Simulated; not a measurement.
# Y6C3B2Br3, PBE: a self-consistent calculation at fixed positions

Program: an electronic-structure code (development build), plane waves with its own PAW datasets. The cell is a known structure type with other elements put in, then strained and with its atoms displaced. It was generated, and needn't be a real material.

## Input

Lengths are in Å, energies in eV and positions fractional. Keys for the starting density, mixing and convergence are left out.

```yaml
crystal:
  lattice:
    - [8.398463, 0.109668, -0.027942]
    - [0.048817, 3.658134, 0.050729]
    - [-3.853976, 0.075142, 9.197862]
  atoms:
    - { symbol: "Y", position: [0.372896, 0.502594, 0.220702] }
    - { symbol: "Y", position: [0.629037, 0.495218, 0.777176] }
    - { symbol: "Y", position: [0.287157, 0.996508, 0.483637] }
    - { symbol: "Y", position: [0.716104, 0.002826, 0.518719] }
    - { symbol: C, position: [0.503814, 0.505049, 0.50077] }
    - { symbol: B, position: [0.089155, 0.002155, 0.066262] }
    - { symbol: B, position: [0.909376, 0.996994, 0.936063] }
    - { symbol: Br, position: [0.648313, 0.008752, 0.183412] }
    - { symbol: Br, position: [0.350184, 0.002728, 0.810979] }
    - { symbol: Br, position: [0.001434, 0.496343, 0.502825] }
    - { symbol: "Y", position: [0.940811, 0.48552, 0.160706] }
    - { symbol: "Y", position: [0.05628, 0.505405, 0.836406] }
    - { symbol: C, position: [0.167487, 0.995315, 0.223646] }
    - { symbol: C, position: [0.828234, 0.004602, 0.770956] }
kpoints:
  mp_grid: { grid: [3, 5, 2], shift: [0.5, 0.5, 0.5] }
magnetization:
  spin_polarized: false
scf:
  occupations: { method: fermi_dirac }
  lower_state_search: "off"
hamiltonian:
  pseudopotentials: { kind: paw }
  xc: pbe
basis:
  ecutwfc: 420
```

## Result

- Free energy: -32518.6444 eV per cell, -2322.7603 eV per atom (its zero depends on the PAW datasets)
- Energy extrapolated to zero smearing: -32518.5503 eV per cell
- Valence electrons: 105
- k-points at the start of the run: 15
- Spin: not polarised

Electrons near each atom are the smooth valence density's integral over a sphere (radii in Å: Y 1.40, C 1.06, B 1.15, Br 1.40). The spheres may overlap, only waves up to 11 Å⁻¹ are summed, and the values aren't ionic charges.

| Atom | Electrons |
|---|---|
| Y 1 | 8.93 |
| Y 2 | 8.96 |
| Y 3 | 8.97 |
| Y 4 | 9.01 |
| C 5 | 3.61 |
| B 6 | 3.61 |
| B 7 | 3.47 |
| Br 8 | 6.13 |
| Br 9 | 6.14 |
| Br 10 | 6.16 |
| Y 11 | 8.96 |
| Y 12 | 8.95 |
| C 13 | 4.03 |
| C 14 | 3.98 |

Long-wave Fourier components of the smooth valence density, as its integral over the cell times exp(-iG·r), in electrons:

| h k l | d, Å | Re | Im |
|---|---|---|---|
| 0 0 1 | 9.182 | -4.85 | 0.47 |
| 1 0 0 | 7.732 | 3.68 | 0.37 |
| 1 0 -1 | 7.537 | 19.7 | -0.09 |
| 1 0 1 | 5.027 | 1.92 | 0.17 |
| 1 0 -2 | 4.868 | -1.55 | 0.16 |
| 0 0 2 | 4.591 | -7.97 | -1.24 |
| 2 0 -1 | 4.196 | 2.67 | 0.29 |
| 2 0 0 | 3.866 | 0.48 | 0.12 |
| 2 0 -2 | 3.768 | -4.17 | -0.01 |
| 0 1 0 | 3.656 | -2.25 | -0.70 |
| 0 1 1 | 3.429 | -7.76 | -0.37 |
| 1 0 2 | 3.407 | 8.07 | 0.03 |
| 0 1 -1 | 3.365 | -7.06 | -0.28 |
| 1 1 0 | 3.351 | -3.93 | -0.41 |

This state isn't known to be the ground state.
